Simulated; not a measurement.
# Nd2Sb4Cu2, PBE +U: a self-consistent calculation at fixed positions

Program: an electronic-structure code (development build), plane waves with its own PAW datasets. The cell matches entry 1526714 of the Crystallography Open Database, at 0.978 times its volume per atom.

## Input

Lengths are in Å, energies in eV and positions fractional. Keys for the starting density, mixing and convergence are left out.

```yaml
crystal:
  lattice:
    - [4.25733523, 0.0, 0.0]
    - [0.0, 4.25733523, 0.0]
    - [0.0, 0.0, 9.99181046]
  atoms:
    - { symbol: Nd, position: [0.25, 0.25, 0.2518], spin: 3.0 }
    - { symbol: Nd, position: [0.75, 0.75, 0.7482], spin: -3.0 }
    - { symbol: Sb, position: [0.25, 0.25, 0.6561], spin: 0.0 }
    - { symbol: Sb, position: [0.75, 0.75, 0.3439], spin: 0.0 }
    - { symbol: Sb, position: [0.75, 0.25, 0.5], spin: 0.0 }
    - { symbol: Sb, position: [0.25, 0.75, 0.5], spin: 0.0 }
    - { symbol: Cu, position: [0.75, 0.25, 0.0], spin: 1.0 }
    - { symbol: Cu, position: [0.25, 0.75, 0.0], spin: -1.0 }
kpoints:
  mp_grid: { grid: [4, 4, 2], shift: [0.0, 0.0, 0.5] }
magnetization:
  spin_polarized: true
scf:
  occupations: { method: fermi_dirac }
hamiltonian:
  pseudopotentials: { kind: paw }
  xc: pbe
  hubbard:
    projectors: all-electron-ortho-atomic
    sites: [{ species: Cu, l: d, u_eff: 6.69 }]
basis:
  ecutwfc: 420
```

## Result

- Free energy: -53841.8991 eV per cell, -6730.2374 eV per atom (its zero depends on the PAW datasets)
- Energy extrapolated to zero smearing: -53841.6991 eV per cell
- Valence electrons: 126
- k-points at the start of the run: 16 (the crystal's symmetry wasn't imposed)
- Spin: collinear
- Total spin moment of the cell: about 0.0 μB

Electrons near each atom are the smooth valence density's integral over a sphere (radii in Å: Nd 1.40, Sb 1.40, Cu 1.40). The spheres may overlap, only waves up to 11 Å⁻¹ are summed, and the values aren't ionic charges. The spin moments are the program's own, from other spheres that don't overlap.

| Atom | Electrons | Spin moment, μB |
|---|---|---|
| Nd 1 | 11.69 | 3.37 |
| Nd 2 | 11.69 | -3.37 |
| Sb 3 | 13.57 | 0.02 |
| Sb 4 | 13.57 | -0.02 |
| Sb 5 | 13.68 | 0.00 |
| Sb 6 | 13.68 | 0.00 |
| Cu 7 | 18.16 | 0.00 |
| Cu 8 | 18.16 | 0.00 |

Long-wave Fourier components of the smooth valence density, as its integral over the cell times exp(-iG·r), in electrons:

| h k l | d, Å | Re | Im |
|---|---|---|---|
| 0 0 1 | 9.992 | -7.26 | 0.00 |
| 0 0 2 | 4.996 | 28.6 | 0.00 |
| 0 1 1 | 3.917 | 0.50 | 0.00 |
| 0 1 -1 | 3.917 | -0.50 | 0.00 |
| 1 0 1 | 3.917 | 0.50 | 0.00 |
| 1 0 -1 | 3.917 | -0.50 | 0.00 |
| 0 0 3 | 3.331 | 31.0 | 0.00 |
| 0 1 2 | 3.240 | -16.9 | 0.00 |
| 0 1 -2 | 3.240 | 16.9 | 0.00 |
| 1 0 2 | 3.240 | -16.9 | 0.00 |
| 1 0 -2 | 3.240 | 16.9 | 0.00 |
| 1 1 0 | 3.010 | 16.0 | 0.00 |
| 1 -1 0 | 3.010 | -16.0 | 0.00 |
| 1 1 1 | 2.882 | 21.2 | 0.00 |

This state isn't known to be the ground state. An open f shell has many self-consistent states, and a run often ends in a higher one.
